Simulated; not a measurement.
# LiCrO2, PBE0: a self-consistent calculation at fixed positions

Program: an electronic-structure code (development build), plane waves with its own PAW datasets. The cell is a known structure type with other elements put in, at an estimated volume. It was generated, and needn't be a real material.

## Input

Lengths are in Å, energies in eV and positions fractional. Keys for the starting density, mixing and convergence are left out.

```yaml
crystal:
  lattice:
    - [1.43291, 2.481871, 0.0]
    - [-1.43291, 2.481871, 0.0]
    - [0.0, -1.65458, 4.767521]
  atoms:
    - { symbol: Li, position: [0.5, 0.5, 0.5] }
    - { symbol: Cr, position: [0.0, 0.0, 0.0], spin: 3.0 }
    - { symbol: O, position: [0.2592, 0.2592, 0.7776] }
    - { symbol: O, position: [0.7408, 0.7408, 0.2224] }
kpoints:
  mp_grid: { grid: [7, 7, 4], shift: [0, 0, 0] }
magnetization:
  spin_polarized: true
scf:
  occupations: { method: fermi_dirac, width: 0.1493 }
hamiltonian:
  pseudopotentials: { kind: paw }
  xc: pbe0
basis:
  ecutwfc: 420
```

## Result

- Free energy: -4720.5044 eV per cell, -1180.1261 eV per atom (its zero depends on the PAW datasets)
- Energy extrapolated to zero smearing: -4720.5044 eV per cell
- Valence electrons: 29
- k-points at the start of the run: 60
- Spin: collinear
- Total spin moment of the cell: about 3.0 μB

Electrons near each atom are the smooth valence density's integral over a sphere (radii in Å: Li 1.40, Cr 1.40, O 0.95). The spheres may overlap, only waves up to 11 Å⁻¹ are summed, and the values aren't ionic charges. The spin moments are the program's own, from other spheres that don't overlap.

| Atom | Electrons | Spin moment, μB |
|---|---|---|
| Li 1 | 3.37 | 0.00 |
| Cr 2 | 14.40 | 2.43 |
| O 3 | 5.84 | 0.04 |
| O 4 | 5.84 | 0.04 |

Long-wave Fourier components of the smooth valence density, as its integral over the cell times exp(-iG·r), in electrons:

| h k l | d, Å | Re | Im |
|---|---|---|---|
| 0 0 1 | 4.768 | 11.1 | 0.00 |
| 0 1 0 | 2.445 | 5.89 | 0.00 |
| 1 0 0 | 2.445 | 5.89 | 0.00 |
| 1 1 -1 | 2.445 | 5.89 | 0.00 |
| 0 0 2 | 2.384 | 2.43 | 0.00 |
| 0 1 -1 | 2.345 | 2.00 | 0.00 |
| 1 0 -1 | 2.345 | 2.00 | 0.00 |
| 1 1 0 | 2.345 | 2.00 | 0.00 |
| 0 1 1 | 2.039 | 14.4 | 0.00 |
| 1 0 1 | 2.039 | 14.4 | 0.00 |
| 1 1 -2 | 2.039 | 14.4 | 0.00 |
| 0 1 -2 | 1.875 | 3.15 | 0.00 |
| 1 0 -2 | 1.875 | 3.15 | 0.00 |
| 1 1 1 | 1.875 | 3.15 | 0.00 |

This state isn't known to be the ground state. A hybrid can settle in a wrong state on a partly filled d or f shell, so these values are doubtful.
